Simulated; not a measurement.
# Be4Li4C4, a composed functional: a self-consistent calculation at fixed positions

Program: an electronic-structure code (development build), plane waves with its own PAW datasets. The cell is a known structure type with other elements put in, at an estimated volume. It was generated, and needn't be a real material.

## Input

Lengths are in Å, energies in eV and positions fractional. Keys for the starting density, mixing and convergence are left out.

```yaml
crystal:
  lattice:
    - [4.498146, 0.0, 0.0]
    - [0.0, 4.716118, 0.0]
    - [1.206325, 0.0, 4.718714]
  atoms:
    - { symbol: Be, position: [0.68802, 0.39152, 0.392] }
    - { symbol: Be, position: [0.81198, 0.89152, 0.108] }
    - { symbol: Be, position: [0.31198, 0.60848, 0.608] }
    - { symbol: Be, position: [0.18802, 0.10848, 0.892] }
    - { symbol: Li, position: [0.23485, 0.54156, 0.08928] }
    - { symbol: Li, position: [0.26515, 0.04156, 0.41072] }
    - { symbol: Li, position: [0.76515, 0.45844, 0.91072] }
    - { symbol: Li, position: [0.73485, 0.95844, 0.58928] }
    - { symbol: C, position: [0.95138, 0.19521, 0.1993] }
    - { symbol: C, position: [0.54862, 0.69521, 0.3007] }
    - { symbol: C, position: [0.04862, 0.80479, 0.8007] }
    - { symbol: C, position: [0.45138, 0.30479, 0.6993] }
kpoints:
  mp_grid: { grid: [4, 4, 4], shift: [0.0, 0.0, 0.5] }
magnetization:
  spin_polarized: false
scf:
  occupations: { method: fermi_dirac }
  lower_state_search: "off"
hamiltonian:
  pseudopotentials: { kind: paw }
  xc: { exchange: { rpw86: 0.73, slater: 0.27 }, correlation: vwn5 }
basis:
  ecutwfc: 420
```

## Result

- Free energy: -2225.3627 eV per cell, -185.4469 eV per atom (its zero depends on the PAW datasets)
- Energy extrapolated to zero smearing: -2225.2766 eV per cell
- Valence electrons: 36
- k-points at the start of the run: 24
- Spin: not polarised

Electrons near each atom are the smooth valence density's integral over a sphere (radii in Å: Be 1.31, Li 1.40, C 1.06). The spheres may overlap, only waves up to 11 Å⁻¹ are summed, and the values aren't ionic charges.

| Atom | Electrons |
|---|---|
| Be 1 | 3.69 |
| Be 2 | 3.69 |
| Be 3 | 3.69 |
| Be 4 | 3.69 |
| Li 5 | 3.50 |
| Li 6 | 3.50 |
| Li 7 | 3.50 |
| Li 8 | 3.50 |
| C 9 | 4.05 |
| C 10 | 4.05 |
| C 11 | 4.05 |
| C 12 | 4.05 |

Long-wave Fourier components of the smooth valence density, as its integral over the cell times exp(-iG·r), in electrons:

| h k l | d, Å | Re | Im |
|---|---|---|---|
| 1 0 1 | 3.689 | 6.56 | 0.00 |
| 0 1 1 | 3.336 | -3.59 | 0.00 |
| 0 1 -1 | 3.336 | -3.59 | 0.00 |
| 1 1 0 | 3.201 | 3.63 | 0.00 |
| 1 -1 0 | 3.201 | 3.63 | 0.00 |
| 1 1 1 | 2.906 | -6.64 | 0.00 |
| 1 -1 1 | 2.906 | 6.64 | 0.00 |
| 1 0 -1 | 2.867 | 3.98 | 0.00 |
| 1 1 -1 | 2.450 | 7.88 | 0.00 |
| 1 -1 -1 | 2.450 | -7.88 | 0.00 |
| 0 0 2 | 2.359 | -2.60 | 0.00 |
| 0 2 0 | 2.358 | 0.32 | 0.00 |
| 2 0 0 | 2.179 | -1.92 | 0.00 |
| 0 1 2 | 2.110 | -1.36 | 0.00 |

This state isn't known to be the ground state.
